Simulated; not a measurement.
# Ta2Rh2, r2SCAN: a self-consistent calculation at fixed positions

Program: an electronic-structure code (development build), plane waves with its own PAW datasets. The cell is a known structure type with other elements put in, at an estimated volume. It was generated, and needn't be a real material.

## Input

Lengths are in Å, energies in eV and positions fractional. Keys for the starting density, mixing and convergence are left out.

```yaml
crystal:
  lattice:
    - [4.52352444, 0.0, 0.0]
    - [0.0, 2.82143566, 0.0]
    - [0.0, 0.0, 4.82241777]
  atoms:
    - { symbol: Ta, position: [0.25, 0.0, 0.182] }
    - { symbol: Ta, position: [0.75, 0.0, 0.818] }
    - { symbol: Rh, position: [0.25, 0.5, 0.672] }
    - { symbol: Rh, position: [0.75, 0.5, 0.328] }
kpoints:
  mp_grid: { grid: [4, 6, 4], shift: [0.5, 0.5, 0.5] }
magnetization:
  spin_polarized: false
scf:
  occupations: { method: methfessel_paxton, width: 0.0341 }
  lower_state_search: "off"
hamiltonian:
  pseudopotentials: { kind: paw }
  xc: r2scan
basis:
  ecutwfc: 500
```

## Result

- Free energy: -32720.8417 eV per cell, -8180.2104 eV per atom (its zero depends on the PAW datasets)
- Energy extrapolated to zero smearing: -32720.8414 eV per cell
- Valence electrons: 60
- k-points at the start of the run: 12
- Spin: not polarised

Electrons near each atom are the smooth valence density's integral over a sphere (radii in Å: Ta 1.40, Rh 1.40). The spheres may overlap, only waves up to 11 Å⁻¹ are summed, and the values aren't ionic charges.

| Atom | Electrons |
|---|---|
| Ta 1 | 11.36 |
| Ta 2 | 11.36 |
| Rh 3 | 16.60 |
| Rh 4 | 16.60 |

Long-wave Fourier components of the smooth valence density, as the integral over the cell of the density times exp(-iG·r), in electrons:

| h k l | d, Å | Re | Im |
|---|---|---|---|
| 0 0 1 | 4.822 | -5.17 | 0.00 |
| 1 0 1 | 3.299 | 7.11 | 0.00 |
| 1 0 -1 | 3.299 | -7.11 | 0.00 |
| 0 1 0 | 2.821 | -8.29 | 0.00 |
| 0 1 1 | 2.435 | 12.1 | 0.00 |
| 0 1 -1 | 2.435 | 12.1 | 0.00 |
| 0 0 2 | 2.411 | -16.1 | 0.00 |
| 2 0 0 | 2.262 | -24.5 | 0.00 |
| 1 1 1 | 2.144 | -20.1 | 0.00 |
| 1 1 -1 | 2.144 | 20.1 | 0.00 |
| 1 -1 1 | 2.144 | -20.1 | 0.00 |
| 1 -1 -1 | 2.144 | 20.1 | 0.00 |
| 1 0 2 | 2.128 | -17.9 | 0.00 |
| 1 0 -2 | 2.128 | 17.9 | 0.00 |

This state isn't known to be the ground state.
